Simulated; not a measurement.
# Fe4Cl4O4, PBE +U: a self-consistent calculation at fixed positions

Program: an electronic-structure code (development build), plane waves with its own PAW datasets. The cell matches entry 2106381 of the Crystallography Open Database, at 1.040 times its volume per atom.

## Input

Lengths are in Å, energies in eV and positions fractional. Keys for the starting density, mixing and convergence are left out.

```yaml
crystal:
  lattice:
    - [7.66008951, 0.0, 0.0]
    - [0.0, 8.02181595, 0.0]
    - [0.0, 0.0, 3.34571634]
  atoms:
    - { symbol: Fe, position: [0.125, 0.11568, 0.75], spin: 4.0 }
    - { symbol: Fe, position: [0.625, 0.11568, 0.75], spin: -4.0 }
    - { symbol: Fe, position: [0.375, 0.88432, 0.25], spin: 4.0 }
    - { symbol: Fe, position: [0.875, 0.88432, 0.25], spin: -4.0 }
    - { symbol: Cl, position: [0.125, 0.33003, 0.25] }
    - { symbol: Cl, position: [0.625, 0.33003, 0.25] }
    - { symbol: Cl, position: [0.375, 0.66997, 0.75] }
    - { symbol: Cl, position: [0.875, 0.66997, 0.75] }
    - { symbol: O, position: [0.125, 0.95168, 0.25] }
    - { symbol: O, position: [0.625, 0.95168, 0.25] }
    - { symbol: O, position: [0.375, 0.04832, 0.75] }
    - { symbol: O, position: [0.875, 0.04832, 0.75] }
kpoints:
  mp_grid: { grid: [3, 3, 5], shift: [0.5, 0.5, 0.5] }
magnetization:
  spin_polarized: true
scf:
  occupations: { method: fermi_dirac }
hamiltonian:
  pseudopotentials: { kind: paw }
  xc: pbe
  hubbard:
    projectors: all-electron-ortho-atomic
    sites: [{ species: Fe, l: d, u_eff: 3.02 }]
basis:
  ecutwfc: 420
```

## Result

- Free energy: -24507.0202 eV per cell, -2042.2517 eV per atom (its zero depends on the PAW datasets)
- Energy extrapolated to zero smearing: -24507.0200 eV per cell
- Valence electrons: 116
- k-points at the start of the run: 15
- Spin: collinear
- Total spin moment of the cell: about 0.0 μB

Electrons near each atom are the smooth valence density's integral over a sphere (radii in Å: Fe 1.40, Cl 1.28, O 0.95). The spheres may overlap, only waves up to 11 Å⁻¹ are summed, and the values aren't ionic charges. The spin moments are the program's own, from other spheres that don't overlap.

| Atom | Electrons | Spin moment, μB |
|---|---|---|
| Fe 1 | 15.47 | 3.77 |
| Fe 2 | 15.47 | -3.77 |
| Fe 3 | 15.47 | 3.77 |
| Fe 4 | 15.47 | -3.77 |
| Cl 5 | 6.22 | 0.19 |
| Cl 6 | 6.22 | -0.19 |
| Cl 7 | 6.22 | 0.19 |
| Cl 8 | 6.22 | -0.19 |
| O 9 | 5.70 | 0.18 |
| O 10 | 5.70 | -0.18 |
| O 11 | 5.70 | 0.18 |
| O 12 | 5.70 | -0.18 |

Long-wave Fourier components of the smooth valence density, as its integral over the cell times exp(-iG·r), in electrons:

| h k l | d, Å | Re | Im |
|---|---|---|---|
| 0 1 0 | 8.022 | 54.4 | 0.00 |
| 0 2 0 | 4.011 | 12.5 | 0.00 |
| 2 1 0 | 3.456 | -40.5 | 0.00 |
| 2 -1 0 | 3.456 | 40.5 | 0.00 |
| 0 1 1 | 3.088 | 22.6 | 0.00 |
| 0 1 -1 | 3.088 | -22.6 | 0.00 |
| 2 2 0 | 2.770 | -22.4 | 0.00 |
| 2 -2 0 | 2.770 | 22.4 | 0.00 |
| 0 3 0 | 2.674 | -2.12 | 0.00 |
| 0 2 1 | 2.569 | 58.6 | 0.00 |
| 0 2 -1 | 2.569 | -58.6 | 0.00 |
| 2 0 1 | 2.520 | 14.0 | 0.00 |
| 2 0 -1 | 2.520 | -14.0 | 0.00 |
| 2 1 1 | 2.404 | 19.1 | 0.00 |

This state isn't known to be the ground state.
